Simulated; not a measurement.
# PdAg2, PBE: a self-consistent calculation at fixed positions

Program: an electronic-structure code (development build), plane waves with its own PAW datasets. The cell is a known structure type with other elements put in, then strained and with its atoms displaced. It was generated, and needn't be a real material.

## Input

Lengths are in Å, energies in eV and positions fractional. Keys for the starting density, mixing and convergence are left out.

```yaml
crystal:
  lattice:
    - [0.004369, 2.954651, -0.022418]
    - [2.936353, 0.004369, 0.00012]
    - [1.470129, 1.522797, -5.73789]
  atoms:
    - { symbol: Pd, position: [0.040214, 0.986844, 0.001557] }
    - { symbol: Ag, position: [0.324177, 0.33761, 0.262403] }
    - { symbol: Ag, position: [0.662994, 0.643642, 0.728022] }
kpoints:
  mp_grid: { grid: [6, 6, 3], shift: [0.0, 0.0, 0.5] }
magnetization:
  spin_polarized: false
scf:
  occupations: { method: fermi_dirac, width: 0.1025 }
  lower_state_search: "off"
hamiltonian:
  pseudopotentials: { kind: paw }
  xc: pbe
basis:
  ecutwfc: 420
```

## Result

- Free energy: -22152.7685 eV per cell, -7384.2562 eV per atom (its zero depends on the PAW datasets)
- Energy extrapolated to zero smearing: -22152.7565 eV per cell
- Valence electrons: 56
- k-points at the start of the run: 56
- Spin: not polarised

Electrons near each atom are the smooth valence density's integral over a sphere (radii in Å: Pd 1.40, Ag 1.40). The spheres may overlap, only waves up to 11 Å⁻¹ are summed, and the values aren't ionic charges.

| Atom | Electrons |
|---|---|
| Pd 1 | 17.69 |
| Ag 2 | 18.29 |
| Ag 3 | 18.20 |

Long-wave Fourier components of the smooth valence density, as its integral over the cell times exp(-iG·r), in electrons:

| h k l | d, Å | Re | Im |
|---|---|---|---|
| 0 0 1 | 5.726 | 12.2 | -0.26 |
| 1 0 1 | 2.871 | -9.04 | -4.33 |
| 0 0 2 | 2.863 | -12.6 | -1.65 |
| 1 0 0 | 2.850 | -0.95 | -3.27 |
| 0 1 0 | 2.844 | -2.73 | 0.11 |
| 0 1 1 | 2.844 | -7.06 | -0.81 |
| 1 0 2 | 2.354 | 22.2 | -1.13 |
| 0 1 -1 | 2.328 | 26.7 | 1.35 |
| 0 1 2 | 2.327 | 23.7 | 2.32 |
| 1 0 -1 | 2.320 | 27.2 | -1.99 |
| 1 1 1 | 2.086 | 24.3 | 0.73 |
| 1 -1 0 | 2.080 | 24.9 | -2.91 |
| 1 1 2 | 1.966 | 10.9 | -0.75 |
| 1 -1 1 | 1.961 | 6.69 | -2.44 |

This state isn't known to be the ground state.
